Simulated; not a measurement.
# Na2F11P2, PBE: a self-consistent calculation at fixed positions

Program: an electronic-structure code (development build), plane waves with its own PAW datasets. The cell is a crystal's, with a point defect. It was generated, and needn't be a real material.

## Input

Lengths are in Å, energies in eV and positions fractional. Keys for the starting density, mixing and convergence are left out.

```yaml
crystal:
  lattice:
    - [-7.449865, 3.622725, 3.699947]
    - [3.83982, 0.020643, 3.909078]
    - [3.894295, 3.995282, -0.033832]
  atoms:
    - { symbol: Na, position: [0.23945, 0.747928, 0.730113] }
    - { symbol: Na, position: [0.762994, 0.289903, 0.21836] }
    - { symbol: F, position: [0.90395, 0.102978, 0.126366] }
    - { symbol: F, position: [0.109962, 0.896494, 0.312856] }
    - { symbol: F, position: [0.593086, 0.394816, 0.800515] }
    - { symbol: F, position: [0.103273, 0.902801, 0.886828] }
    - { symbol: F, position: [0.600243, 0.397193, 0.421772] }
    - { symbol: F, position: [0.398815, 0.601742, 0.176978] }
    - { symbol: F, position: [0.906826, 0.099031, 0.697455] }
    - { symbol: F, position: [0.090116, 0.289157, 0.923118] }
    - { symbol: F, position: [0.602114, 0.804069, 0.38564] }
    - { symbol: F, position: [0.390639, 0.215052, 0.613598] }
    - { symbol: F, position: [0.884989, 0.715192, 0.104372] }
    - { symbol: P, position: [0.022366, 0.006273, 0.024056] }
    - { symbol: P, position: [0.499707, 0.531279, 0.490187] }
kpoints:
  mp_grid: { grid: [2, 4, 4], shift: [0.5, 0.0, 0.5] }
magnetization:
  spin_polarized: false
scf:
  occupations: { method: fermi_dirac }
  lower_state_search: "off"
hamiltonian:
  pseudopotentials: { kind: paw }
  xc: pbe
basis:
  ecutwfc: 420
```

## Result

- Free energy: -13379.6682 eV per cell, -891.9779 eV per atom (its zero depends on the PAW datasets)
- Energy extrapolated to zero smearing: -13379.6135 eV per cell
- Valence electrons: 105
- k-points at the start of the run: 16
- Spin: not polarised

Electrons near each atom are the smooth valence density's integral over a sphere (radii in Å: Na 1.40, F 0.96, P 1.39). The spheres may overlap, only waves up to 11 Å⁻¹ are summed, and the values aren't ionic charges.

| Atom | Electrons |
|---|---|
| Na 1 | 8.32 |
| Na 2 | 8.38 |
| F 3 | 6.86 |
| F 4 | 6.96 |
| F 5 | 6.87 |
| F 6 | 6.89 |
| F 7 | 6.93 |
| F 8 | 6.83 |
| F 9 | 6.81 |
| F 10 | 7.05 |
| F 11 | 6.95 |
| F 12 | 6.82 |
| F 13 | 6.83 |
| P 14 | 12.86 |
| P 15 | 11.20 |

Long-wave Fourier components of the smooth valence density, as its integral over the cell times exp(-iG·r), in electrons:

| h k l | d, Å | Re | Im |
|---|---|---|---|
| 1 0 0 | 8.558 | 6.54 | 3.08 |
| 0 0 1 | 4.791 | 5.48 | -4.32 |
| 0 1 0 | 4.715 | 3.89 | -3.56 |
| 1 -1 -1 | 4.670 | -4.48 | 6.80 |
| 1 0 -1 | 4.546 | 8.87 | -2.52 |
| 0 1 1 | 4.497 | 11.6 | 3.77 |
| 1 -1 0 | 4.462 | 13.4 | -6.66 |
| 2 0 0 | 4.279 | 10.4 | -5.60 |
| 1 0 1 | 3.891 | 40.6 | 0.25 |
| 1 1 0 | 3.862 | 41.8 | -3.28 |
| 2 -1 -1 | 3.792 | 51.0 | -1.92 |
| 1 1 1 | 3.528 | -0.23 | -3.23 |
| 2 0 -1 | 3.524 | -3.83 | 4.94 |
| 2 -1 0 | 3.476 | -2.38 | 6.03 |

This state isn't known to be the ground state.
